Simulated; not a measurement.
# Se2K4Cl12, LDA: a self-consistent calculation at fixed positions

Program: an electronic-structure code (development build), plane waves with its own PAW datasets. The cell is disordered. It was generated, and needn't be a real material.

## Input

Lengths are in Å, energies in eV and positions fractional. Keys for the starting density, mixing and convergence are left out.

```yaml
crystal:
  lattice:
    - [7.715938, 0.955313, 0.847172]
    - [-1.602435, 8.968673, -0.979294]
    - [-0.073705, -0.278652, 7.278663]
  atoms:
    - { symbol: Se, position: [0.801433, 0.282676, 0.222966] }
    - { symbol: Se, position: [0.111644, 0.83141, 0.595832] }
    - { symbol: K, position: [0.499201, 0.714263, 0.928105] }
    - { symbol: K, position: [0.478815, 0.076017, 0.617948] }
    - { symbol: K, position: [0.157866, 0.082732, 0.22365] }
    - { symbol: K, position: [0.9611, 0.16419, 0.761828] }
    - { symbol: Cl, position: [0.510393, 0.320536, 0.057135] }
    - { symbol: Cl, position: [0.307642, 0.381694, 0.827248] }
    - { symbol: Cl, position: [0.240232, 0.42221, 0.441054] }
    - { symbol: Cl, position: [0.384571, 0.729613, 0.372224] }
    - { symbol: Cl, position: [0.567731, 0.057308, 0.108828] }
    - { symbol: Cl, position: [0.679818, 0.76339, 0.518541] }
    - { symbol: Cl, position: [0.570373, 0.497848, 0.365668] }
    - { symbol: Cl, position: [0.675761, 0.405524, 0.752024] }
    - { symbol: Cl, position: [0.887187, 0.560177, 0.539011] }
    - { symbol: Cl, position: [0.87527, 0.592659, 0.023739] }
    - { symbol: Cl, position: [0.130382, 0.588327, 0.761682] }
    - { symbol: Cl, position: [0.774727, 0.928374, 0.272692] }
kpoints:
  mp_grid: { grid: [3, 2, 3], shift: [0.0, 0.0, 0.5] }
magnetization:
  spin_polarized: false
scf:
  occupations: { method: methfessel_paxton, width: 0.2806 }
  lower_state_search: "off"
hamiltonian:
  pseudopotentials: { kind: paw }
  xc: lda
basis:
  ecutwfc: 420
```

## Result

- Free energy: -29283.1407 eV per cell, -1626.8411 eV per atom (its zero depends on the PAW datasets)
- Energy extrapolated to zero smearing: -29283.1319 eV per cell
- Valence electrons: 152
- k-points at the start of the run: 10
- Spin: not polarised

Electrons near each atom are the smooth valence density's integral over a sphere (radii in Å: Se 1.40, K 1.40, Cl 1.28). The spheres may overlap, only waves up to 11 Å⁻¹ are summed, and the values aren't ionic charges.

| Atom | Electrons |
|---|---|
| Se 1 | 14.57 |
| Se 2 | 14.65 |
| K 3 | 7.79 |
| K 4 | 7.79 |
| K 5 | 7.79 |
| K 6 | 7.79 |
| Cl 7 | 6.04 |
| Cl 8 | 6.08 |
| Cl 9 | 6.04 |
| Cl 10 | 6.05 |
| Cl 11 | 6.12 |
| Cl 12 | 6.08 |
| Cl 13 | 5.99 |
| Cl 14 | 6.05 |
| Cl 15 | 5.98 |
| Cl 16 | 6.01 |
| Cl 17 | 6.00 |
| Cl 18 | 6.06 |

Long-wave Fourier components of the smooth valence density, as its integral over the cell times exp(-iG·r), in electrons:

| h k l | d, Å | Re | Im |
|---|---|---|---|
| 0 1 0 | 9.057 | -9.69 | -2.56 |
| 1 0 0 | 7.776 | -2.89 | 9.70 |
| 0 0 1 | 7.184 | -13.6 | -2.01 |
| 1 -1 0 | 6.058 | -8.57 | -7.90 |
| 0 1 -1 | 6.047 | 9.93 | -12.1 |
| 1 1 0 | 5.754 | 14.5 | -2.47 |
| 1 0 1 | 5.517 | 8.35 | 17.3 |
| 0 1 1 | 5.286 | -16.6 | -25.4 |
| 1 0 -1 | 5.065 | -27.4 | 2.51 |
| 1 -1 1 | 5.041 | 6.45 | 7.51 |
| 1 1 -1 | 4.545 | 7.33 | 1.95 |
| 0 2 0 | 4.529 | -8.85 | 2.79 |
| 1 1 1 | 4.439 | -11.4 | -7.82 |
| 1 -1 -1 | 4.307 | -7.76 | 5.86 |

This state isn't known to be the ground state.
